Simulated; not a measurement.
# PbGeS4Li2, PBE: a self-consistent calculation at fixed positions

Program: an electronic-structure code (development build), plane waves with its own PAW datasets. The cell is strained, with displaced atoms. It was generated, and needn't be a real material.

## Input

Lengths are in Å, energies in eV and positions fractional. Keys for the starting density, mixing and convergence are left out.

```yaml
crystal:
  lattice:
    - [-3.307107, 3.306894, 3.938234]
    - [3.3072, -3.307571, 3.938882]
    - [3.307504, 3.307968, -3.938803]
  atoms:
    - { symbol: Pb, position: [0.96637, 0.967929, 0.984443] }
    - { symbol: Ge, position: [0.501264, 0.490095, 0.981761] }
    - { symbol: S, position: [0.478663, 0.464445, 0.620118] }
    - { symbol: S, position: [0.526358, 0.14365, 0.034278] }
    - { symbol: S, position: [0.841297, 0.862282, 0.394909] }
    - { symbol: S, position: [0.137095, 0.532733, 0.020621] }
    - { symbol: Li, position: [0.773182, 0.26956, 0.497635] }
    - { symbol: Li, position: [0.226326, 0.699924, 0.491606] }
kpoints:
  mp_grid: { grid: [4, 4, 4], shift: [0.0, 0.0, 0.0] }
magnetization:
  spin_polarized: false
scf:
  occupations: { method: cold, width: 0.191 }
  lower_state_search: "off"
hamiltonian:
  pseudopotentials: { kind: paw }
  xc: pbe
basis:
  ecutwfc: 420
```

## Result

- Free energy: -20225.1091 eV per cell, -2528.1386 eV per atom (its zero depends on the PAW datasets)
- Energy extrapolated to zero smearing: -20225.1091 eV per cell
- Valence electrons: 58
- k-points at the start of the run: 36
- Spin: not polarised

Electrons near each atom are the smooth valence density's integral over a sphere (radii in Å: Pb 1.40, Ge 1.40, S 1.32, Li 1.40). The spheres may overlap, only waves up to 11 Å⁻¹ are summed, and the values aren't ionic charges.

| Atom | Electrons |
|---|---|
| Pb 1 | 11.77 |
| Ge 2 | 13.31 |
| S 3 | 5.47 |
| S 4 | 5.32 |
| S 5 | 5.32 |
| S 6 | 5.29 |
| Li 7 | 2.90 |
| Li 8 | 2.71 |

Long-wave Fourier components of the smooth valence density, as its integral over the cell times exp(-iG·r), in electrons:

| h k l | d, Å | Re | Im |
|---|---|---|---|
| 0 1 -1 | 5.066 | -3.23 | 2.09 |
| 0 1 0 | 5.066 | -5.40 | 1.12 |
| 1 0 -1 | 5.066 | -4.25 | 1.39 |
| 1 0 0 | 5.065 | -4.25 | 2.87 |
| 0 0 1 | 4.678 | 19.2 | 0.95 |
| 1 -1 0 | 4.677 | 19.3 | -0.36 |
| 1 1 -1 | 3.939 | 7.90 | 0.98 |
| 1 -1 1 | 3.307 | 12.9 | 1.86 |
| 1 -1 -1 | 3.307 | 12.3 | -4.35 |
| 1 1 -2 | 3.013 | 17.7 | 7.59 |
| 0 2 -1 | 3.013 | 20.3 | -5.47 |
| 1 1 0 | 3.013 | 19.1 | 12.0 |
| 2 0 -1 | 3.013 | 20.8 | -6.93 |
| 0 1 -2 | 2.770 | -0.51 | -2.96 |

This state isn't known to be the ground state.
